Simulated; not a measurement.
# Cs2Ag2Cl4, r2SCAN: a self-consistent calculation at fixed positions

Program: an electronic-structure code (development build), plane waves with its own PAW datasets. The cell is a known structure type with other elements put in, then strained and with its atoms displaced. It was generated, and needn't be a real material.

## Input

Lengths are in Å, energies in eV and positions fractional. Keys for the starting density, mixing and convergence are left out.

```yaml
crystal:
  lattice:
    - [-0.086714, 4.32877, 0.004233]
    - [9.989822, -2.352907, 0.114484]
    - [-0.069711, -0.005502, -5.789227]
  atoms:
    - { symbol: Cs, position: [0.602982, 0.20268, 0.721757] }
    - { symbol: Cs, position: [0.354225, 0.807072, 0.230569] }
    - { symbol: Ag, position: [0.230411, 0.394167, 0.17251] }
    - { symbol: Ag, position: [0.725147, 0.594854, 0.795915] }
    - { symbol: Cl, position: [0.970452, 0.8602, 0.660028] }
    - { symbol: Cl, position: [0.114095, 0.158538, 0.240415] }
    - { symbol: Cl, position: [0.201034, 0.416826, 0.754578] }
    - { symbol: Cl, position: [0.747954, 0.561112, 0.213486] }
kpoints:
  mp_grid: { grid: [4, 2, 3], shift: [0.5, 0.0, 0.0] }
magnetization:
  spin_polarized: false
scf:
  occupations: { method: fermi_dirac }
  lower_state_search: "off"
hamiltonian:
  pseudopotentials: { kind: paw }
  xc: r2scan
basis:
  ecutwfc: 500
```

## Result

- Free energy: -30924.3063 eV per cell, -3865.5383 eV per atom (its zero depends on the PAW datasets)
- Energy extrapolated to zero smearing: -30924.3063 eV per cell
- Valence electrons: 84
- k-points at the start of the run: 12
- Spin: not polarised

Electrons near each atom are the smooth valence density's integral over a sphere (radii in Å: Cs 1.40, Ag 1.40, Cl 1.28). The spheres may overlap, only waves up to 11 Å⁻¹ are summed, and the values aren't ionic charges.

| Atom | Electrons |
|---|---|
| Cs 1 | 6.71 |
| Cs 2 | 6.70 |
| Ag 3 | 18.08 |
| Ag 4 | 17.92 |
| Cl 5 | 6.19 |
| Cl 6 | 6.25 |
| Cl 7 | 6.31 |
| Cl 8 | 6.29 |

Long-wave Fourier components of the smooth valence density, as the integral over the cell of the density times exp(-iG·r), in electrons:

| h k l | d, Å | Re | Im |
|---|---|---|---|
| 0 1 0 | 9.939 | -28.2 | -2.48 |
| 0 0 1 | 5.788 | 10.9 | 0.45 |
| 0 1 -1 | 5.054 | -2.66 | -0.95 |
| 0 2 0 | 4.969 | 4.07 | 2.60 |
| 0 1 1 | 4.951 | -23.1 | -4.37 |
| 1 -1 0 | 4.262 | 21.4 | -1.11 |
| 1 0 0 | 4.194 | 2.81 | -3.17 |
| 0 2 -1 | 3.816 | -10.8 | -1.88 |
| 0 2 1 | 3.727 | 19.8 | 2.27 |
| 1 -2 0 | 3.689 | -31.1 | -2.06 |
| 1 1 0 | 3.559 | -15.8 | -4.04 |
| 1 -1 1 | 3.436 | 24.0 | 5.28 |
| 1 -1 -1 | 3.428 | -14.0 | 2.59 |
| 1 0 -1 | 3.408 | 24.1 | -0.45 |

This state isn't known to be the ground state.
